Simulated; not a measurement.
# DyPd3B2, a composed functional: a self-consistent calculation at fixed positions

Program: an electronic-structure code (development build), plane waves with its own PAW datasets. The cell is a known structure type with other elements put in, at an estimated volume. It was generated, and needn't be a real material.

## Input

Lengths are in Å, energies in eV and positions fractional. Keys for the starting density, mixing and convergence are left out.

```yaml
crystal:
  lattice:
    - [5.563003, 0.0, 0.0]
    - [-2.781502, 4.817703, 0.0]
    - [0.0, 0.0, 3.05382]
  atoms:
    - { symbol: Dy, position: [0.0, 0.0, 0.0] }
    - { symbol: Pd, position: [0.5, 0.0, 0.5] }
    - { symbol: Pd, position: [0.5, 0.5, 0.5] }
    - { symbol: Pd, position: [0.0, 0.5, 0.5] }
    - { symbol: B, position: [0.3333, 0.6667, 0.0] }
    - { symbol: B, position: [0.6666, 0.3333, 0.0] }
kpoints:
  mp_grid: { grid: [4, 4, 6], shift: [0.0, 0.0, 0.0] }
magnetization:
  spin_polarized: false
scf:
  occupations: { method: gaussian, width: 0.1479 }
  lower_state_search: standard
hamiltonian:
  pseudopotentials: { kind: paw }
  xc: { exchange: r2scan, correlation: pbe }
basis:
  ecutwfc: 500
```

## Result

- Free energy: -31882.9128 eV per cell, -5313.8188 eV per atom (its zero depends on the PAW datasets)
- Energy extrapolated to zero smearing: -31882.8307 eV per cell
- Valence electrons: 80
- k-points at the start of the run: 28
- Spin: not polarised

Electrons near each atom are the smooth valence density's integral over a sphere (radii in Å: Dy 1.40, Pd 1.40, B 1.15). The spheres may overlap, only waves up to 11 Å⁻¹ are summed, and the values aren't ionic charges.

| Atom | Electrons |
|---|---|
| Dy 1 | 17.87 |
| Pd 2 | 17.70 |
| Pd 3 | 17.70 |
| Pd 4 | 17.70 |
| B 5 | 2.91 |
| B 6 | 2.91 |

Long-wave Fourier components of the smooth valence density, as its integral over the cell times exp(-iG·r), in electrons:

| h k l | d, Å | Re | Im |
|---|---|---|---|
| 0 1 0 | 4.818 | -1.07 | 0.00 |
| 1 0 0 | 4.818 | -1.07 | 0.00 |
| 1 -1 0 | 4.818 | -1.07 | 0.00 |
| 0 0 1 | 3.054 | -19.8 | 0.00 |
| 1 1 0 | 2.781 | 3.22 | 0.00 |
| 1 -2 0 | 2.781 | 3.22 | 0.00 |
| 2 -1 0 | 2.781 | 3.22 | 0.00 |
| 0 1 1 | 2.579 | 20.4 | 0.00 |
| 0 1 -1 | 2.579 | 20.4 | 0.00 |
| 1 0 1 | 2.579 | 20.4 | 0.00 |
| 1 0 -1 | 2.579 | 20.4 | 0.00 |
| 1 -1 1 | 2.579 | 20.4 | 0.00 |
| 1 -1 -1 | 2.579 | 20.4 | 0.00 |
| 0 2 0 | 2.409 | 38.0 | 0.00 |

This state isn't known to be the ground state.
